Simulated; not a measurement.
# CH4, PBE: a self-consistent calculation at fixed positions

Program: an electronic-structure code (development build), plane waves with its own PAW datasets. The system is an isolated atom, molecule or cluster in a periodic box.

## Input

Lengths are in Å, energies in eV and positions fractional. Keys for the starting density, mixing and convergence are left out.

```yaml
crystal:
  lattice:
    - [9.242056, 0.0, 0.0]
    - [0.0, 9.027506, 0.0]
    - [0.0, 0.0, 9.145407]
  atoms:
    - { symbol: C, position: [0.495087646, 0.490533461, 0.523204312] }
    - { symbol: H, position: [0.499598153, 0.519455412, 0.410891475] }
    - { symbol: H, position: [0.406594572, 0.416257798, 0.546500006] }
    - { symbol: H, position: [0.487165597, 0.583742202, 0.589108525] }
    - { symbol: H, position: [0.593405428, 0.428813615, 0.551110178] }
kpoints:
  mp_grid: { grid: [1, 1, 1], shift: [0.0, 0.0, 0.0] }
magnetization:
  spin_polarized: false
scf:
  occupations: { method: fixed }
  lower_state_search: "off"
hamiltonian:
  pseudopotentials: { kind: paw }
  xc: pbe
basis:
  ecutwfc: 420
```

## Result

- Free energy: -315.6130 eV per cell, -63.1226 eV per atom (its zero depends on the PAW datasets)
- Valence electrons: 8
- k-points at the start of the run: 1
- Spin: not polarised

Electrons near each atom are the smooth valence density's integral over a sphere (radii in Å: C 1.06, H 0.66). The spheres may overlap, only waves up to 11 Å⁻¹ are summed, and the values aren't ionic charges.

| Atom | Electrons |
|---|---|
| C 1 | 4.70 |
| H 2 | 0.91 |
| H 3 | 0.89 |
| H 4 | 0.94 |
| H 5 | 0.87 |

Long-wave Fourier components of the smooth valence density, as its integral over the cell times exp(-iG·r), in electrons:

| h k l | d, Å | Re | Im |
|---|---|---|---|
| 1 0 0 | 9.242 | -7.28 | -0.20 |
| 0 0 1 | 9.145 | -7.19 | 1.12 |
| 0 1 0 | 9.027 | -7.23 | -0.52 |
| 1 0 1 | 6.501 | 6.58 | -0.80 |
| 1 0 -1 | 6.501 | 6.51 | 1.16 |
| 1 1 0 | 6.458 | 6.60 | 0.53 |
| 1 -1 0 | 6.458 | 6.61 | -0.21 |
| 0 1 1 | 6.425 | 6.61 | -0.42 |
| 0 1 -1 | 6.425 | 6.41 | 1.48 |
| 1 1 1 | 5.275 | -6.02 | 0.31 |
| 1 1 -1 | 5.275 | -5.85 | -1.38 |
| 1 -1 1 | 5.275 | -5.92 | 1.06 |
| 1 -1 -1 | 5.275 | -5.99 | -0.57 |
| 2 0 0 | 4.621 | 5.53 | 0.33 |

This state isn't known to be the ground state.
